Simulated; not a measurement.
# As8Pr4Cd4, a composed functional: a self-consistent calculation at fixed positions

Program: an electronic-structure code (development build), plane waves with its own PAW datasets. The cell is a known structure type with other elements put in, at an estimated volume. It was generated, and needn't be a real material.

## Input

Lengths are in Å, energies in eV and positions fractional. Keys for the starting density, mixing and convergence are left out.

```yaml
crystal:
  lattice:
    - [21.47211, 0.0, 0.0]
    - [0.0, 4.092672, 0.0]
    - [0.0, 0.0, 4.155337]
  atoms:
    - { symbol: As, position: [0.00161, 0.25, 0.2016] }
    - { symbol: As, position: [0.49839, 0.75, 0.7016] }
    - { symbol: As, position: [0.50161, 0.25, 0.2984] }
    - { symbol: As, position: [0.99839, 0.75, 0.7984] }
    - { symbol: Pr, position: [0.11571, 0.25, 0.7253] }
    - { symbol: Pr, position: [0.38429, 0.75, 0.2253] }
    - { symbol: Pr, position: [0.61571, 0.25, 0.7747] }
    - { symbol: Pr, position: [0.88429, 0.75, 0.2747] }
    - { symbol: Cd, position: [0.25021, 0.25, 0.2244] }
    - { symbol: Cd, position: [0.24979, 0.75, 0.7244] }
    - { symbol: Cd, position: [0.75021, 0.25, 0.2756] }
    - { symbol: Cd, position: [0.74979, 0.75, 0.7756] }
    - { symbol: As, position: [0.33884, 0.25, 0.7247] }
    - { symbol: As, position: [0.16116, 0.75, 0.2247] }
    - { symbol: As, position: [0.83884, 0.25, 0.7753] }
    - { symbol: As, position: [0.66116, 0.75, 0.2753] }
kpoints:
  mp_grid: { grid: [1, 5, 4], shift: [0.5, 0.5, 0.5] }
magnetization:
  spin_polarized: false
scf:
  occupations: { method: fermi_dirac }
  lower_state_search: "off"
hamiltonian:
  pseudopotentials: { kind: paw }
  xc: { exchange: rpw86, correlation: pbe }
basis:
  ecutwfc: 420
```

## Result

- Free energy: -100295.3054 eV per cell, -6268.4566 eV per atom (its zero depends on the PAW datasets)
- Energy extrapolated to zero smearing: -100294.3570 eV per cell
- Valence electrons: 252
- k-points at the start of the run: 6
- Spin: not polarised

Electrons near each atom are the smooth valence density's integral over a sphere (radii in Å: As 1.40, Pr 1.40, Cd 1.40). The spheres may overlap, only waves up to 11 Å⁻¹ are summed, and the values aren't ionic charges.

| Atom | Electrons |
|---|---|
| As 1 | 13.97 |
| As 2 | 13.97 |
| As 3 | 13.97 |
| As 4 | 13.97 |
| Pr 5 | 10.44 |
| Pr 6 | 10.44 |
| Pr 7 | 10.44 |
| Pr 8 | 10.44 |
| Cd 9 | 18.90 |
| Cd 10 | 18.90 |
| Cd 11 | 18.90 |
| Cd 12 | 18.90 |
| As 13 | 14.13 |
| As 14 | 14.13 |
| As 15 | 14.13 |
| As 16 | 14.13 |

Long-wave Fourier components of the smooth valence density, as its integral over the cell times exp(-iG·r), in electrons:

| h k l | d, Å | Re | Im |
|---|---|---|---|
| 2 0 0 | 10.736 | -38.9 | 0.00 |
| 4 0 0 | 5.368 | 52.0 | 0.00 |
| 1 0 1 | 4.080 | 14.5 | 0.00 |
| 1 0 -1 | 4.080 | 14.5 | 0.00 |
| 2 0 1 | 3.875 | -12.5 | 0.00 |
| 2 0 -1 | 3.875 | 12.5 | 0.00 |
| 2 1 0 | 3.824 | 11.2 | 0.00 |
| 2 -1 0 | 3.824 | -11.2 | 0.00 |
| 3 0 1 | 3.594 | 8.80 | 0.00 |
| 3 0 -1 | 3.594 | 8.80 | 0.00 |
| 6 0 0 | 3.579 | 19.0 | 0.00 |
| 4 0 1 | 3.286 | 37.0 | 0.00 |
| 4 0 -1 | 3.286 | -37.0 | 0.00 |
| 4 1 0 | 3.255 | -41.2 | 0.00 |

This state isn't known to be the ground state.
